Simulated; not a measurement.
# PrTe, PBE: a self-consistent calculation at fixed positions

Program: an electronic-structure code (development build), plane waves with its own PAW datasets. The cell is a known structure type with other elements put in, at an estimated volume. It was generated, and needn't be a real material.

## Input

Lengths are in Å, energies in eV and positions fractional. Keys for the starting density, mixing and convergence are left out.

```yaml
crystal:
  lattice:
    - [0.0, 3.13783, 3.13783]
    - [3.13783, 0.0, 3.13783]
    - [3.13783, 3.13783, 0.0]
  atoms:
    - { symbol: Pr, position: [0.0, 0.0, 0.0] }
    - { symbol: Te, position: [0.5, 0.5, 0.5] }
kpoints:
  mp_grid: { grid: [5, 5, 5], shift: [0.0, 0.0, 0.0] }
magnetization:
  spin_polarized: false
scf:
  occupations: { method: methfessel_paxton, width: 0.2378 }
  lower_state_search: "off"
hamiltonian:
  pseudopotentials: { kind: paw }
  xc: pbe
basis:
  ecutwfc: 420
```

## Result

- Free energy: -13916.6724 eV per cell, -6958.3362 eV per atom (its zero depends on the PAW datasets)
- Energy extrapolated to zero smearing: -13916.6555 eV per cell
- Valence electrons: 29
- k-points at the start of the run: 10
- Spin: not polarised

Electrons near each atom are the smooth valence density's integral over a sphere (radii in Å: Pr 1.40, Te 1.40). The spheres may overlap, only waves up to 11 Å⁻¹ are summed, and the values aren't ionic charges.

| Atom | Electrons |
|---|---|
| Pr 1 | 10.44 |
| Te 2 | 14.28 |

Long-wave Fourier components of the smooth valence density, as its integral over the cell times exp(-iG·r), in electrons:

| h k l | d, Å | Re | Im |
|---|---|---|---|
| 0 1 0 | 3.623 | -3.85 | 0.00 |
| 1 0 0 | 3.623 | -3.85 | 0.00 |
| 1 1 1 | 3.623 | -3.85 | 0.00 |
| 0 0 1 | 3.623 | -3.85 | 0.00 |
| 0 1 1 | 3.138 | 15.7 | 0.00 |
| 1 0 1 | 3.138 | 15.7 | 0.00 |
| 1 1 0 | 3.138 | 15.7 | 0.00 |
| 0 1 -1 | 2.219 | 10.1 | 0.00 |
| 1 0 -1 | 2.219 | 10.1 | 0.00 |
| 1 2 1 | 2.219 | 10.1 | 0.00 |
| 1 -1 0 | 2.219 | 10.1 | 0.00 |
| 2 1 1 | 2.219 | 10.1 | 0.00 |
| 1 1 2 | 2.219 | 10.1 | 0.00 |
| 0 2 1 | 1.892 | -3.42 | 0.00 |

This state isn't known to be the ground state.
